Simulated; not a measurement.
# SrLa, PBE: a self-consistent calculation at fixed positions

Program: an electronic-structure code (development build), plane waves with its own PAW datasets. The cell is a known structure type with other elements put in, at an estimated volume. It was generated, and needn't be a real material.

## Input

Lengths are in Å, energies in eV and positions fractional. Keys for the starting density, mixing and convergence are left out.

```yaml
crystal:
  lattice:
    - [0.0, 3.248957, 3.248957]
    - [3.248957, 0.0, 3.248957]
    - [3.248957, 3.248957, 0.0]
  atoms:
    - { symbol: Sr, position: [0.0, 0.0, 0.0] }
    - { symbol: La, position: [0.5, 0.5, 0.5] }
kpoints:
  mp_grid: { grid: [5, 5, 5], shift: [0.0, 0.0, 0.0] }
magnetization:
  spin_polarized: false
scf:
  occupations: { method: fermi_dirac, width: 0.1322 }
  lower_state_search: "off"
hamiltonian:
  pseudopotentials: { kind: paw }
  xc: pbe
basis:
  ecutwfc: 420
```

## Result

- Free energy: -9792.6180 eV per cell, -4896.3090 eV per atom (its zero depends on the PAW datasets)
- Energy extrapolated to zero smearing: -9792.5288 eV per cell
- Valence electrons: 21
- k-points at the start of the run: 10
- Spin: not polarised

Electrons near each atom are the smooth valence density's integral over a sphere (radii in Å: Sr 1.40, La 1.40). The spheres may overlap, only waves up to 11 Å⁻¹ are summed, and the values aren't ionic charges.

| Atom | Electrons |
|---|---|
| Sr 1 | 8.24 |
| La 2 | 8.33 |

Long-wave Fourier components of the smooth valence density, as its integral over the cell times exp(-iG·r), in electrons:

| h k l | d, Å | Re | Im |
|---|---|---|---|
| 1 1 1 | 3.752 | 0.30 | 0.00 |
| 0 0 1 | 3.752 | 0.30 | 0.00 |
| 0 1 0 | 3.752 | 0.30 | 0.00 |
| 1 0 0 | 3.752 | 0.30 | 0.00 |
| 0 1 1 | 3.249 | 9.35 | 0.00 |
| 1 0 1 | 3.249 | 9.35 | 0.00 |
| 1 1 0 | 3.249 | 9.35 | 0.00 |
| 1 1 2 | 2.297 | 5.41 | 0.00 |
| 1 -1 0 | 2.297 | 5.41 | 0.00 |
| 0 1 -1 | 2.297 | 5.41 | 0.00 |
| 1 0 -1 | 2.297 | 5.41 | 0.00 |
| 1 2 1 | 2.297 | 5.41 | 0.00 |
| 2 1 1 | 2.297 | 5.41 | 0.00 |
| 0 1 2 | 1.959 | 0.89 | 0.00 |

This state isn't known to be the ground state.
